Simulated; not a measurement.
# PtC2, a composed functional: a self-consistent calculation at fixed positions

Program: an electronic-structure code (development build), plane waves with its own PAW datasets. The cell is a known structure type with other elements put in, at an estimated volume. It was generated, and needn't be a real material.

## Input

Lengths are in Å, energies in eV and positions fractional. Keys for the starting density, mixing and convergence are left out.

```yaml
crystal:
  lattice:
    - [0.0, 2.505347, 2.505347]
    - [2.505347, 0.0, 2.505347]
    - [2.505347, 2.505347, 0.0]
  atoms:
    - { symbol: Pt, position: [0.0, 0.0, 0.0] }
    - { symbol: C, position: [0.25, 0.25, 0.25] }
    - { symbol: C, position: [0.75, 0.75, 0.75] }
kpoints:
  mp_grid: { grid: [4, 4, 4], shift: [0, 0, 0] }
magnetization:
  spin_polarized: false
scf:
  occupations: { method: fermi_dirac }
hamiltonian:
  pseudopotentials: { kind: paw }
  xc:
    exchange: pbe
    correlation: pbe
    exx: { coeff: 0.195, omega: 0.236 }
basis:
  ecutwfc: 420
```

## Result

The hybrid ran on the mesh above. Its free energy and density were then corrected to a 6×6×6 mesh, by adding the change that a PBE run showed between the two meshes.

- Free energy: -13020.1448 eV per cell, -4340.0483 eV per atom (its zero depends on the PAW datasets)
- Valence electrons: 26
- k-points at the start of the run: 8
- Spin: not polarised

Electrons near each atom are the smooth valence density's integral over a sphere (radii in Å: Pt 1.40, C 1.06). The spheres may overlap, only waves up to 11 Å⁻¹ are summed, and the values aren't ionic charges.

| Atom | Electrons |
|---|---|
| Pt 1 | 17.57 |
| C 2 | 3.60 |
| C 3 | 3.60 |

Long-wave Fourier components of the smooth valence density, as its integral over the cell times exp(-iG·r), in electrons:

| h k l | d, Å | Re | Im |
|---|---|---|---|
| 0 0 1 | 2.893 | 10.4 | 0.00 |
| 0 1 0 | 2.893 | 10.4 | 0.00 |
| 1 0 0 | 2.893 | 10.4 | 0.00 |
| 1 1 1 | 2.893 | 10.4 | 0.00 |
| 0 1 1 | 2.505 | 5.34 | 0.00 |
| 1 0 1 | 2.505 | 5.34 | 0.00 |
| 1 1 0 | 2.505 | 5.34 | 0.00 |
| 0 1 -1 | 1.772 | 6.54 | 0.00 |
| 1 0 -1 | 1.772 | 6.54 | 0.00 |
| 1 1 2 | 1.772 | 6.54 | 0.00 |
| 1 -1 0 | 1.772 | 6.54 | 0.00 |
| 1 2 1 | 1.772 | 6.54 | 0.00 |
| 2 1 1 | 1.772 | 6.54 | 0.00 |
| 0 1 2 | 1.511 | 3.33 | 0.00 |

This state isn't known to be the ground state.
